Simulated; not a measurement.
# O3PbTi, a composed functional: a self-consistent calculation at fixed positions

Program: an electronic-structure code (development build), plane waves with its own PAW datasets. The cell is strained, with displaced atoms. It was generated, and needn't be a real material.

## Input

Lengths are in Å, energies in eV and positions fractional. Keys for the starting density, mixing and convergence are left out.

```yaml
crystal:
  lattice:
    - [3.81895178, 0.03203422, 0.04194325]
    - [0.03203422, 3.85878559, -0.01161341]
    - [0.04442403, -0.0123003, 4.02813288]
  atoms:
    - { symbol: O, position: [0.50451409, 0.01981759, 0.60603183] }
    - { symbol: O, position: [0.01168032, 0.50312948, 0.62134486] }
    - { symbol: O, position: [0.51156735, 0.50268744, 0.1473867] }
    - { symbol: Pb, position: [0.00661868, 0.99118388, 0.01997077] }
    - { symbol: Ti, position: [0.51410429, 0.48893193, 0.5283832] }
kpoints:
  mp_grid: { grid: [5, 5, 5], shift: [0.0, 0.0, 0.5] }
magnetization:
  spin_polarized: false
scf:
  occupations: { method: fermi_dirac }
  lower_state_search: "off"
hamiltonian:
  pseudopotentials: { kind: paw }
  xc:
    exchange: { pbe: { weight: 1.0, kappa: 0.527, mu: 0.1828 } }
    correlation: pbesol
basis:
  ecutwfc: 420
```

## Result

- Free energy: -16035.8669 eV per cell, -3207.1734 eV per atom (its zero depends on the PAW datasets)
- Energy extrapolated to zero smearing: -16035.8669 eV per cell
- Valence electrons: 44
- k-points at the start of the run: 63
- Spin: not polarised

Electrons near each atom are the smooth valence density's integral over a sphere (radii in Å: O 0.95, Pb 1.40, Ti 1.40). The spheres may overlap, only waves up to 11 Å⁻¹ are summed, and the values aren't ionic charges.

| Atom | Electrons |
|---|---|
| O 1 | 5.74 |
| O 2 | 5.73 |
| O 3 | 5.95 |
| Pb 4 | 11.87 |
| Ti 5 | 13.32 |

Long-wave Fourier components of the smooth valence density, as the integral over the cell of the density times exp(-iG·r), in electrons:

| h k l | d, Å | Re | Im |
|---|---|---|---|
| 0 0 1 | 4.027 | -3.96 | 2.99 |
| 0 1 0 | 3.858 | -4.41 | -0.55 |
| 1 0 0 | 3.818 | -4.34 | 0.51 |
| 1 0 1 | 2.802 | 11.6 | 1.08 |
| 0 1 -1 | 2.795 | 10.3 | 0.25 |
| 0 1 1 | 2.777 | 11.2 | 2.24 |
| 1 0 -1 | 2.741 | 10.8 | -2.17 |
| 1 1 0 | 2.737 | 9.27 | 0.64 |
| 1 -1 0 | 2.691 | 8.97 | -2.11 |
| 1 1 1 | 2.276 | 6.38 | -7.90 |
| 1 -1 1 | 2.259 | 7.21 | -6.80 |
| 1 1 -1 | 2.252 | 7.88 | 6.44 |
| 1 -1 -1 | 2.217 | 6.96 | 7.41 |
| 0 0 2 | 2.014 | 8.66 | -11.8 |

This state isn't known to be the ground state.
